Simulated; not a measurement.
# Fe8Sb8S8Te, r2SCAN: a self-consistent calculation at fixed positions

Program: an electronic-structure code (development build), plane waves with its own PAW datasets. The cell is a crystal's, with a point defect. It was generated, and needn't be a real material.

## Input

Lengths are in Å, energies in eV and positions fractional. Keys for the starting density, mixing and convergence are left out.

```yaml
crystal:
  lattice:
    - [6.173195, 0.030124, -0.018857]
    - [0.059348, 12.145719, 0.054253]
    - [2.308032, 0.036858, 5.752485]
  atoms:
    - { symbol: Fe, position: [0.706408, 0.009975, 0.300322] }
    - { symbol: Fe, position: [0.689475, 0.510329, 0.306031] }
    - { symbol: Fe, position: [0.290933, 0.257721, 0.201908] }
    - { symbol: Fe, position: [0.299775, 0.757151, 0.198997] }
    - { symbol: Fe, position: [0.303434, 0.492988, 0.699103] }
    - { symbol: Fe, position: [0.305621, 0.992043, 0.698681] }
    - { symbol: Fe, position: [0.695896, 0.238969, 0.800328] }
    - { symbol: Fe, position: [0.705897, 0.735605, 0.801015] }
    - { symbol: Sb, position: [0.141596, 0.066989, 0.133814] }
    - { symbol: Sb, position: [0.146214, 0.561799, 0.135891] }
    - { symbol: Sb, position: [0.843282, 0.317961, 0.373878] }
    - { symbol: Sb, position: [0.843921, 0.815716, 0.366702] }
    - { symbol: Sb, position: [0.853279, 0.436924, 0.865953] }
    - { symbol: Sb, position: [0.860395, 0.932228, 0.865199] }
    - { symbol: Sb, position: [0.140361, 0.186399, 0.634982] }
    - { symbol: Sb, position: [0.147003, 0.681, 0.63247] }
    - { symbol: S, position: [0.639053, 0.06911, 0.668489] }
    - { symbol: S, position: [0.644405, 0.573554, 0.671113] }
    - { symbol: S, position: [0.349718, 0.318834, 0.844438] }
    - { symbol: S, position: [0.357242, 0.820459, 0.824436] }
    - { symbol: S, position: [0.35691, 0.425442, 0.330986] }
    - { symbol: S, position: [0.354304, 0.926423, 0.335174] }
    - { symbol: S, position: [0.64619, 0.181132, 0.162048] }
    - { symbol: S, position: [0.635977, 0.680812, 0.169361] }
    - { symbol: Te, position: [0.497477, 0.982051, 0.946397] }
kpoints:
  mp_grid: { grid: [3, 2, 3], shift: [0.0, 0.5, 0.5] }
magnetization:
  spin_polarized: false
scf:
  occupations: { method: gaussian, width: 0.0151 }
  lower_state_search: "off"
hamiltonian:
  pseudopotentials: { kind: paw }
  xc: r2scan
basis:
  ecutwfc: 500
```

## Result

- Free energy: -102109.5869 eV per cell, -4084.3835 eV per atom (its zero depends on the PAW datasets)
- Energy extrapolated to zero smearing: -102109.5869 eV per cell
- Valence electrons: 312
- k-points at the start of the run: 9
- Spin: not polarised

Electrons near each atom are the smooth valence density's integral over a sphere (radii in Å: Fe 1.40, Sb 1.40, S 1.32, Te 1.40). The spheres may overlap, only waves up to 11 Å⁻¹ are summed, and the values aren't ionic charges.

| Atom | Electrons |
|---|---|
| Fe 1 | 16.09 |
| Fe 2 | 16.04 |
| Fe 3 | 16.11 |
| Fe 4 | 16.07 |
| Fe 5 | 16.02 |
| Fe 6 | 16.52 |
| Fe 7 | 16.10 |
| Fe 8 | 16.12 |
| Sb 9 | 13.51 |
| Sb 10 | 13.08 |
| Sb 11 | 13.11 |
| Sb 12 | 13.10 |
| Sb 13 | 13.08 |
| Sb 14 | 13.66 |
| Sb 15 | 13.10 |
| Sb 16 | 13.13 |
| S 17 | 6.32 |
| S 18 | 5.49 |
| S 19 | 5.47 |
| S 20 | 5.63 |
| S 21 | 5.45 |
| S 22 | 5.70 |
| S 23 | 5.49 |
| S 24 | 5.51 |
| Te 25 | 15.86 |

Long-wave Fourier components of the smooth valence density, as the integral over the cell of the density times exp(-iG·r), in electrons:

| h k l | d, Å | Re | Im |
|---|---|---|---|
| 0 1 0 | 12.145 | 14.0 | 1.76 |
| 0 2 0 | 6.072 | 13.6 | 0.74 |
| 0 0 1 | 5.759 | 11.6 | 4.93 |
| 1 0 0 | 5.736 | -11.9 | 0.51 |
| 0 1 1 | 5.222 | 11.9 | 5.08 |
| 1 1 0 | 5.198 | -12.1 | -1.84 |
| 0 1 -1 | 5.186 | 13.4 | -2.84 |
| 1 -1 0 | 5.175 | -10.7 | 2.42 |
| 1 0 1 | 5.118 | -11.2 | -5.26 |
| 1 1 1 | 4.739 | -11.7 | -6.07 |
| 1 -1 1 | 4.695 | -8.30 | -5.25 |
| 0 2 1 | 4.198 | 8.46 | 5.87 |
| 1 2 0 | 4.182 | -32.8 | -2.90 |
| 0 2 -1 | 4.160 | 7.39 | -2.21 |

This state isn't known to be the ground state. Spin polarisation was switched off, and a magnetic state may lie much lower.
